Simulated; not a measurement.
# Co5, PBE: a self-consistent calculation at fixed positions

Program: an electronic-structure code (development build), plane waves with its own PAW datasets. The cell is a crystal's, with a point defect. It was generated, and needn't be a real material.

## Input

Lengths are in Å, energies in eV and positions fractional. Keys for the starting density, mixing and convergence are left out.

```yaml
crystal:
  lattice:
    - [2.352023, 4.233663, 0.033056]
    - [-2.413101, 4.268926, 0.054441]
    - [-0.017357, 0.041001, 3.907802]
  atoms:
    - { symbol: Co, position: [0.519326, 0.543999, 0.492748] }
    - { symbol: Co, position: [0.501317, 0.016846, 0.517915] }
    - { symbol: Co, position: [0.040007, 0.477854, 0.568797] }
    - { symbol: Co, position: [0.395268, 0.29552, 0.058554] }
    - { symbol: Co, position: [0.639727, 0.70575, 0.074723] }
kpoints:
  mp_grid: { grid: [4, 4, 5], shift: [0.5, 0.5, 0.0] }
magnetization:
  spin_polarized: true
  magnetic_field: -6.09
scf:
  occupations: { method: fermi_dirac }
hamiltonian:
  pseudopotentials: { kind: paw }
  xc: pbe
basis:
  ecutwfc: 420
```

## Result

- Free energy: -25626.0641 eV per cell, -5125.2128 eV per atom (its zero depends on the PAW datasets)
- Energy extrapolated to zero smearing: -25625.9662 eV per cell
- Valence electrons: 85
- k-points at the start of the run: 40
- Spin: collinear
- Total spin moment of the cell: about -8.9 μB

Electrons near each atom are the smooth valence density's integral over a sphere (radii in Å: Co 1.39). The spheres may overlap, only waves up to 11 Å⁻¹ are summed, and the values aren't ionic charges. The spin moments are the program's own, from other spheres that don't overlap.

| Atom | Electrons | Spin moment, μB |
|---|---|---|
| Co 1 | 17.04 | -1.77 |
| Co 2 | 17.19 | -1.75 |
| Co 3 | 16.73 | -1.87 |
| Co 4 | 16.76 | -1.86 |
| Co 5 | 17.02 | -1.81 |

Long-wave Fourier components of the smooth valence density, as its integral over the cell times exp(-iG·r), in electrons:

| h k l | d, Å | Re | Im |
|---|---|---|---|
| 1 1 0 | 4.250 | -28.7 | -0.83 |
| 0 1 0 | 4.182 | -21.6 | 0.44 |
| 1 0 0 | 4.131 | -35.0 | 0.53 |
| 0 0 1 | 3.907 | -15.1 | -4.65 |
| 1 1 1 | 2.906 | 0.18 | 1.53 |
| 0 1 1 | 2.881 | 6.67 | -1.37 |
| 1 1 -1 | 2.847 | 3.02 | 5.97 |
| 1 0 1 | 2.842 | 0.53 | 13.7 |
| 1 0 -1 | 2.835 | -5.27 | -8.57 |
| 0 1 -1 | 2.830 | 2.36 | -0.56 |
| 1 2 0 | 2.451 | 13.3 | 7.16 |
| 2 1 0 | 2.420 | 11.7 | 3.47 |
| 1 -1 0 | 2.382 | 8.82 | 2.78 |
| 2 2 0 | 2.125 | 15.6 | -9.17 |

This state isn't known to be the ground state.
